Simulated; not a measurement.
# Cs2Y2Cd2Se6, r2SCAN: a self-consistent calculation at fixed positions

Program: an electronic-structure code (development build), plane waves with its own PAW datasets. The cell is strained, with displaced atoms. It was generated, and needn't be a real material.

## Input

Lengths are in Å, energies in eV and positions fractional. Keys for the starting density, mixing and convergence are left out.

```yaml
crystal:
  lattice:
    - [4.114543, -0.139114, 0.04274]
    - [2.316867, -8.163714, -0.153625]
    - [-0.111563, -0.244786, -10.999006]
  atoms:
    - { symbol: Cs, position: [0.713305, 0.506337, 0.742644] }
    - { symbol: Cs, position: [0.243979, 0.50083, 0.249116] }
    - { symbol: "Y", position: [0.00287, 0.015923, 0.002577] }
    - { symbol: "Y", position: [0.97136, 0.001916, 0.51277] }
    - { symbol: Cd, position: [0.47036, 0.101319, 0.749002] }
    - { symbol: Cd, position: [0.54007, 0.920312, 0.250151] }
    - { symbol: Se, position: [0.378415, 0.253451, 0.959424] }
    - { symbol: Se, position: [0.627179, 0.75203, 0.447521] }
    - { symbol: Se, position: [0.607204, 0.768035, 0.056021] }
    - { symbol: Se, position: [0.38497, 0.247136, 0.542979] }
    - { symbol: Se, position: [0.063482, 0.874558, 0.75049] }
    - { symbol: Se, position: [0.960974, 0.124894, 0.256595] }
kpoints:
  mp_grid: { grid: [5, 3, 2], shift: [0.5, 0.5, 0.5] }
magnetization:
  spin_polarized: false
scf:
  occupations: { method: fermi_dirac }
  lower_state_search: "off"
hamiltonian:
  pseudopotentials: { kind: paw }
  xc: r2scan
basis:
  ecutwfc: 500
```

## Result

- Free energy: -68514.8742 eV per cell, -5709.5729 eV per atom (its zero depends on the PAW datasets)
- Energy extrapolated to zero smearing: -68514.8742 eV per cell
- Valence electrons: 176
- k-points at the start of the run: 15
- Spin: not polarised

Electrons near each atom are the smooth valence density's integral over a sphere (radii in Å: Cs 1.40, Y 1.40, Cd 1.40, Se 1.40). The spheres may overlap, only waves up to 11 Å⁻¹ are summed, and the values aren't ionic charges.

| Atom | Electrons |
|---|---|
| Cs 1 | 6.69 |
| Cs 2 | 6.70 |
| Y 3 | 8.76 |
| Y 4 | 8.78 |
| Cd 5 | 18.84 |
| Cd 6 | 18.94 |
| Se 7 | 15.11 |
| Se 8 | 15.11 |
| Se 9 | 15.15 |
| Se 10 | 15.15 |
| Se 11 | 15.12 |
| Se 12 | 15.16 |

Long-wave Fourier components of the smooth valence density, as its integral over the cell times exp(-iG·r), in electrons:

| h k l | d, Å | Re | Im |
|---|---|---|---|
| 0 0 1 | 10.989 | -1.10 | -1.73 |
| 0 1 0 | 8.075 | 58.7 | -2.86 |
| 0 1 1 | 6.651 | 16.5 | -1.97 |
| 0 1 -1 | 6.372 | -15.2 | 0.87 |
| 0 0 2 | 5.495 | -12.3 | -2.03 |
| 0 1 2 | 4.641 | -19.3 | -3.02 |
| 0 1 -2 | 4.451 | -20.7 | -0.27 |
| 1 1 0 | 4.045 | -28.1 | 2.71 |
| 0 2 0 | 4.037 | -15.1 | -0.42 |
| 1 0 0 | 3.919 | -31.4 | 0.00 |
| 0 2 1 | 3.846 | 3.90 | 1.13 |
| 1 1 -1 | 3.810 | 23.6 | -6.42 |
| 1 1 1 | 3.783 | -23.7 | 3.33 |
| 0 2 -1 | 3.736 | -3.80 | 4.46 |

This state isn't known to be the ground state.
